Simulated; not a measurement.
# Sn6Ge2, LDA: a self-consistent calculation at fixed positions

Program: an electronic-structure code (development build), plane waves with its own PAW datasets. The cell is a known structure type with other elements put in, then strained and with its atoms displaced. It was generated, and needn't be a real material.

## Input

Lengths are in Å, energies in eV and positions fractional. Keys for the starting density, mixing and convergence are left out.

```yaml
crystal:
  lattice:
    - [5.538923, -0.01317, 0.015321]
    - [-0.01317, 5.553945, -0.011433]
    - [0.015321, -0.011433, 5.547747]
  atoms:
    - { symbol: Sn, position: [0.257243, 0.007375, 0.500955] }
    - { symbol: Sn, position: [0.506661, 0.726776, 0.983646] }
    - { symbol: Sn, position: [0.736008, 4.7e-05, 0.515047] }
    - { symbol: Sn, position: [0.509174, 0.248527, 0.0118] }
    - { symbol: Sn, position: [0.007082, 0.492446, 0.743734] }
    - { symbol: Sn, position: [0.007462, 0.495852, 0.232777] }
    - { symbol: Ge, position: [0.988984, 0.976595, 0.004492] }
    - { symbol: Ge, position: [0.510258, 0.496113, 0.505441] }
kpoints:
  mp_grid: { grid: [3, 3, 3], shift: [0.5, 0.5, 0.5] }
magnetization:
  spin_polarized: false
scf:
  occupations: { method: fermi_dirac }
  lower_state_search: "off"
hamiltonian:
  pseudopotentials: { kind: paw }
  xc: lda
basis:
  ecutwfc: 420
```

## Result

- Free energy: -43705.7228 eV per cell, -5463.2154 eV per atom (its zero depends on the PAW datasets)
- Energy extrapolated to zero smearing: -43705.6310 eV per cell
- Valence electrons: 112
- k-points at the start of the run: 14
- Spin: not polarised

Electrons near each atom are the smooth valence density's integral over a sphere (radii in Å: Sn 1.40, Ge 1.40). The spheres may overlap, only waves up to 11 Å⁻¹ are summed, and the values aren't ionic charges.

| Atom | Electrons |
|---|---|
| Sn 1 | 12.36 |
| Sn 2 | 12.37 |
| Sn 3 | 12.36 |
| Sn 4 | 12.36 |
| Sn 5 | 12.36 |
| Sn 6 | 12.35 |
| Ge 7 | 12.81 |
| Ge 8 | 12.84 |

Long-wave Fourier components of the smooth valence density, as its integral over the cell times exp(-iG·r), in electrons:

| h k l | d, Å | Re | Im |
|---|---|---|---|
| 0 1 0 | 5.554 | -1.70 | -0.01 |
| 0 0 1 | 5.548 | 0.76 | 1.62 |
| 1 0 0 | 5.539 | -1.55 | 1.70 |
| 0 1 -1 | 3.933 | 1.58 | 2.09 |
| 1 -1 0 | 3.931 | 2.52 | -0.39 |
| 1 0 1 | 3.930 | 3.34 | 0.07 |
| 0 1 1 | 3.917 | -1.32 | 2.31 |
| 1 1 0 | 3.913 | 1.70 | 2.14 |
| 1 0 -1 | 3.909 | 5.14 | 2.05 |
| 1 -1 1 | 3.218 | -1.23 | 0.24 |
| 1 1 1 | 3.199 | 3.06 | 2.67 |
| 1 -1 -1 | 3.197 | 3.61 | -0.10 |
| 1 1 -1 | 3.196 | 0.99 | 2.65 |
| 0 2 0 | 2.777 | 33.5 | 1.22 |

This state isn't known to be the ground state.
